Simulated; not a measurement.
# Cs2TaS6, PBE: a self-consistent calculation at fixed positions

Program: an electronic-structure code (development build), plane waves with its own PAW datasets. The cell is a known structure type with other elements put in, then strained and with its atoms displaced. It was generated, and needn't be a real material.

## Input

Lengths are in Å, energies in eV and positions fractional. Keys for the starting density, mixing and convergence are left out.

```yaml
crystal:
  lattice:
    - [0.018133, 4.98031, 4.935631]
    - [4.996283, 0.025201, 4.928563]
    - [5.004347, 4.981305, 0.017137]
  atoms:
    - { symbol: Cs, position: [0.282971, 0.212822, 0.243207] }
    - { symbol: Cs, position: [0.753892, 0.760381, 0.734051] }
    - { symbol: Ta, position: [0.008508, 0.00218, 0.995586] }
    - { symbol: S, position: [0.75254, 0.249554, 0.219772] }
    - { symbol: S, position: [0.215512, 0.772274, 0.231281] }
    - { symbol: S, position: [0.205027, 0.787972, 0.782897] }
    - { symbol: S, position: [0.755208, 0.259069, 0.75562] }
    - { symbol: S, position: [0.262955, 0.220089, 0.771721] }
    - { symbol: S, position: [0.772546, 0.761737, 0.21656] }
kpoints:
  mp_grid: { grid: [3, 3, 3], shift: [0.5, 0.5, 0.0] }
magnetization:
  spin_polarized: false
scf:
  occupations: { method: fermi_dirac }
  lower_state_search: "off"
hamiltonian:
  pseudopotentials: { kind: paw }
  xc: pbe
basis:
  ecutwfc: 420
```

## Result

- Free energy: -26688.3073 eV per cell, -2965.3675 eV per atom (its zero depends on the PAW datasets)
- Energy extrapolated to zero smearing: -26688.0894 eV per cell
- Valence electrons: 67
- k-points at the start of the run: 14
- Spin: not polarised

Electrons near each atom are the smooth valence density's integral over a sphere (radii in Å: Cs 1.40, Ta 1.40, S 1.32). The spheres may overlap, only waves up to 11 Å⁻¹ are summed, and the values aren't ionic charges.

| Atom | Electrons |
|---|---|
| Cs 1 | 6.72 |
| Cs 2 | 6.71 |
| Ta 3 | 11.91 |
| S 4 | 5.18 |
| S 5 | 5.33 |
| S 6 | 5.41 |
| S 7 | 5.11 |
| S 8 | 5.20 |
| S 9 | 5.18 |

Long-wave Fourier components of the smooth valence density, as its integral over the cell times exp(-iG·r), in electrons:

| h k l | d, Å | Re | Im |
|---|---|---|---|
| 1 1 1 | 5.751 | 13.1 | -0.39 |
| 0 0 1 | 5.725 | 14.3 | 0.34 |
| 1 0 0 | 5.724 | 12.1 | -0.14 |
| 0 1 0 | 5.713 | 15.1 | -0.13 |
| 0 1 1 | 4.991 | 7.82 | -0.25 |
| 1 0 1 | 4.968 | 7.27 | -0.46 |
| 1 1 0 | 4.923 | 7.22 | 0.26 |
| 1 1 2 | 3.530 | 9.54 | 0.44 |
| 1 -1 0 | 3.512 | 9.17 | -5.76 |
| 1 2 1 | 3.509 | 9.16 | 0.59 |
| 2 1 1 | 3.506 | 9.27 | -0.37 |
| 1 0 -1 | 3.502 | 9.43 | -1.68 |
| 0 1 -1 | 3.489 | 9.21 | -0.13 |
| 1 2 2 | 3.012 | 5.66 | 0.29 |

This state isn't known to be the ground state.
